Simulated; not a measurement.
# LaO6Ba2Ru, PBE: a self-consistent calculation at fixed positions

Program: an electronic-structure code (development build), plane waves with its own PAW datasets. The cell is strained, with displaced atoms. It was generated, and needn't be a real material.

## Input

Lengths are in Å, energies in eV and positions fractional. Keys for the starting density, mixing and convergence are left out.

```yaml
crystal:
  lattice:
    - [2.953286, 3.005737, 4.251473]
    - [2.971016, -2.979088, 4.236949]
    - [5.955121, -0.01453, 0.012567]
  atoms:
    - { symbol: La, position: [0.491281, 0.507651, 0.000787] }
    - { symbol: O, position: [0.215137, 0.746094, 0.292432] }
    - { symbol: O, position: [0.787823, 0.258129, 0.701631] }
    - { symbol: O, position: [0.805435, 0.250198, 0.229418] }
    - { symbol: O, position: [0.203228, 0.747632, 0.757943] }
    - { symbol: Ba, position: [0.737977, 0.752888, 0.260581] }
    - { symbol: Ba, position: [0.237836, 0.263388, 0.746829] }
    - { symbol: Ru, position: [0.016179, 0.986999, 0.500081] }
    - { symbol: O, position: [0.261738, 0.185492, 0.279271] }
    - { symbol: O, position: [0.733882, 0.814272, 0.712683] }
kpoints:
  mp_grid: { grid: [4, 4, 4], shift: [0.5, 0.5, 0.5] }
magnetization:
  spin_polarized: false
scf:
  occupations: { method: fermi_dirac }
  lower_state_search: "off"
hamiltonian:
  pseudopotentials: { kind: paw }
  xc: pbe
basis:
  ecutwfc: 420
```

## Result

- Free energy: -27440.6917 eV per cell, -2744.0692 eV per atom (its zero depends on the PAW datasets)
- Energy extrapolated to zero smearing: -27440.5637 eV per cell
- Valence electrons: 83
- k-points at the start of the run: 32
- Spin: not polarised

Electrons near each atom are the smooth valence density's integral over a sphere (radii in Å: La 1.40, O 0.95, Ba 1.40, Ru 1.40). The spheres may overlap, only waves up to 11 Å⁻¹ are summed, and the values aren't ionic charges.

| Atom | Electrons |
|---|---|
| La 1 | 8.57 |
| O 2 | 5.72 |
| O 3 | 5.65 |
| O 4 | 5.65 |
| O 5 | 5.73 |
| Ba 6 | 7.37 |
| Ba 7 | 7.38 |
| Ru 8 | 16.03 |
| O 9 | 5.71 |
| O 10 | 5.67 |

Long-wave Fourier components of the smooth valence density, as the integral over the cell of the density times exp(-iG·r), in electrons:

| h k l | d, Å | Re | Im |
|---|---|---|---|
| 1 0 0 | 4.906 | 10.4 | -1.72 |
| 0 0 1 | 4.876 | -10.4 | -0.09 |
| 0 1 0 | 4.872 | 8.84 | 1.34 |
| 1 1 1 | 4.869 | -9.33 | 0.14 |
| 1 1 0 | 4.238 | 17.4 | -1.07 |
| 0 1 1 | 4.233 | -17.8 | -2.16 |
| 1 0 1 | 4.210 | -17.5 | 1.10 |
| 1 0 -1 | 3.004 | -11.7 | 0.26 |
| 2 1 1 | 2.993 | -12.4 | 0.92 |
| 1 -1 0 | 2.992 | 10.5 | -0.05 |
| 1 2 1 | 2.986 | -12.1 | -0.11 |
| 0 1 -1 | 2.981 | -12.3 | -0.61 |
| 1 1 2 | 2.978 | 11.6 | -0.43 |
| 2 1 0 | 2.562 | 12.0 | -1.58 |

This state isn't known to be the ground state.
